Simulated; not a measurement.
# OsO3H3, PBE: a self-consistent calculation at fixed positions

Program: an electronic-structure code (development build), plane waves with its own PAW datasets. The system is an isolated atom, molecule or cluster in a periodic box.

## Input

Lengths are in Å, energies in eV and positions fractional. Keys for the starting density, mixing and convergence are left out.

```yaml
crystal:
  lattice:
    - [13.095668, 0.0, 0.0]
    - [0.0, 13.095668, 0.0]
    - [0.0, 0.0, 13.095668]
  atoms:
    - { symbol: Os, position: [0.5, 0.5, 0.5] }
    - { symbol: O, position: [0.649859498, 0.5, 0.5] }
    - { symbol: H, position: [0.681167563, 0.5, 0.567197796] }
    - { symbol: O, position: [0.425070251, 0.629782133, 0.5] }
    - { symbol: H, position: [0.409416219, 0.656895711, 0.567197796] }
    - { symbol: O, position: [0.425070251, 0.370217867, 0.5] }
    - { symbol: H, position: [0.409416219, 0.343104289, 0.567197796] }
kpoints:
  mp_grid: { grid: [1, 1, 1], shift: [0.0, 0.0, 0.0] }
magnetization:
  spin_polarized: false
scf:
  occupations: { method: gaussian, width: 0.0194 }
  lower_state_search: "off"
hamiltonian:
  pseudopotentials: { kind: paw }
  xc: pbe
total_charge: 1
basis:
  ecutwfc: 420
```

## Result

- Free energy: -13122.0622 eV per cell, -1874.5803 eV per atom (its zero depends on the PAW datasets)
- Energy extrapolated to zero smearing: -13122.0494 eV per cell
- Valence electrons: 36
- k-points at the start of the run: 1
- Spin: not polarised

Electrons near each atom are the smooth valence density's integral over a sphere (radii in Å: Os 1.40, O 0.95, H 0.66). The spheres may overlap, only waves up to 11 Å⁻¹ are summed, and the values aren't ionic charges.

| Atom | Electrons |
|---|---|
| Os 1 | 14.58 |
| O 2 | 5.72 |
| H 3 | 1.01 |
| O 4 | 5.72 |
| H 5 | 1.01 |
| O 6 | 5.72 |
| H 7 | 1.01 |

Long-wave Fourier components of the smooth valence density, as its integral over the cell times exp(-iG·r), in electrons:

| h k l | d, Å | Re | Im |
|---|---|---|---|
| 0 0 1 | 13.096 | -34.9 | 0.83 |
| 0 1 0 | 13.096 | -30.7 | 0.00 |
| 1 0 0 | 13.096 | -30.7 | -0.70 |
| 0 1 1 | 9.260 | 29.8 | -0.61 |
| 0 1 -1 | 9.260 | 29.8 | 0.61 |
| 1 0 1 | 9.260 | 29.8 | 0.08 |
| 1 0 -1 | 9.260 | 29.8 | 1.29 |
| 1 1 0 | 9.260 | 26.1 | -1.30 |
| 1 -1 0 | 9.260 | 26.1 | -1.30 |
| 1 1 1 | 7.561 | -25.3 | 1.69 |
| 1 1 -1 | 7.561 | -25.4 | 0.84 |
| 1 -1 1 | 7.561 | -25.3 | 1.69 |
| 1 -1 -1 | 7.561 | -25.4 | 0.84 |
| 0 0 2 | 6.548 | 32.0 | -1.44 |

This state isn't known to be the ground state.
